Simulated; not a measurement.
# Au4CdYb, r2SCAN +U: a self-consistent calculation at fixed positions

Program: an electronic-structure code (development build), plane waves with its own PAW datasets. The cell is a known structure type with other elements put in, then strained and with its atoms displaced. It was generated, and needn't be a real material.

## Input

Lengths are in Å, energies in eV and positions fractional. Keys for the starting density, mixing and convergence are left out.

```yaml
crystal:
  lattice:
    - [0.000155, 3.865224, 3.865697]
    - [3.865634, 9.2e-05, 3.865761]
    - [3.865399, 3.865052, 0.000327]
  atoms:
    - { symbol: Au, position: [0.387433, 0.40195, 0.332135] }
    - { symbol: Au, position: [0.890905, 0.356252, 0.396526] }
    - { symbol: Au, position: [0.350706, 0.405451, 0.865783] }
    - { symbol: Au, position: [0.331599, 0.904976, 0.349831] }
    - { symbol: Cd, position: [0.98549, 0.005321, 0.027304] }
    - { symbol: Yb, position: [0.706404, 0.766524, 0.757677] }
kpoints:
  mp_grid: { grid: [4, 4, 4], shift: [0.0, 0.0, 0.0] }
magnetization:
  spin_polarized: true
scf:
  occupations: { method: fermi_dirac, width: 0.1007 }
hamiltonian:
  pseudopotentials: { kind: paw }
  xc: r2scan
  hubbard:
    projectors: all-electron-ortho-atomic
    sites: [{ species: Yb, l: f, u_eff: 2.42 }]
basis:
  ecutwfc: 500
```

## Result

- Free energy: -74729.8496 eV per cell, -12454.9749 eV per atom (its zero depends on the PAW datasets)
- Energy extrapolated to zero smearing: -74729.7653 eV per cell
- Valence electrons: 120
- k-points at the start of the run: 36
- Spin: collinear, with every site's spin moment under 0.01 μB

Electrons near each atom are the smooth valence density's integral over a sphere (radii in Å: Au 1.40, Cd 1.40, Yb 1.40). The spheres may overlap, only waves up to 11 Å⁻¹ are summed, and the values aren't ionic charges.

| Atom | Electrons |
|---|---|
| Au 1 | 18.05 |
| Au 2 | 18.08 |
| Au 3 | 18.02 |
| Au 4 | 18.11 |
| Cd 5 | 18.70 |
| Yb 6 | 22.08 |

Eigenvalues of the Hubbard occupation matrices (spin up; spin down):

- Yb 6 4f: 0.98 0.99 0.99 0.99 0.99 0.99 0.99; 0.98 0.99 0.99 0.99 0.99 0.99 0.99

Long-wave Fourier components of the smooth valence density, as its integral over the cell times exp(-iG·r), in electrons:

| h k l | d, Å | Re | Im |
|---|---|---|---|
| 1 1 1 | 4.464 | -3.56 | -1.74 |
| 0 1 0 | 4.463 | -3.27 | -1.49 |
| 1 0 0 | 4.463 | -5.14 | -5.12 |
| 0 0 1 | 4.463 | -1.18 | -6.34 |
| 1 1 0 | 3.866 | 2.55 | -2.67 |
| 0 1 1 | 3.865 | -6.74 | -0.26 |
| 1 0 1 | 3.865 | -11.7 | -6.29 |
| 1 2 1 | 2.733 | 27.9 | -2.42 |
| 2 1 1 | 2.733 | 25.6 | 15.8 |
| 1 0 -1 | 2.733 | 26.2 | 4.33 |
| 1 -1 0 | 2.733 | 27.6 | 9.43 |
| 1 1 2 | 2.733 | 26.8 | -4.83 |
| 0 1 -1 | 2.733 | 27.5 | 5.31 |
| 2 2 1 | 2.331 | 18.9 | 24.8 |

This state isn't known to be the ground state.
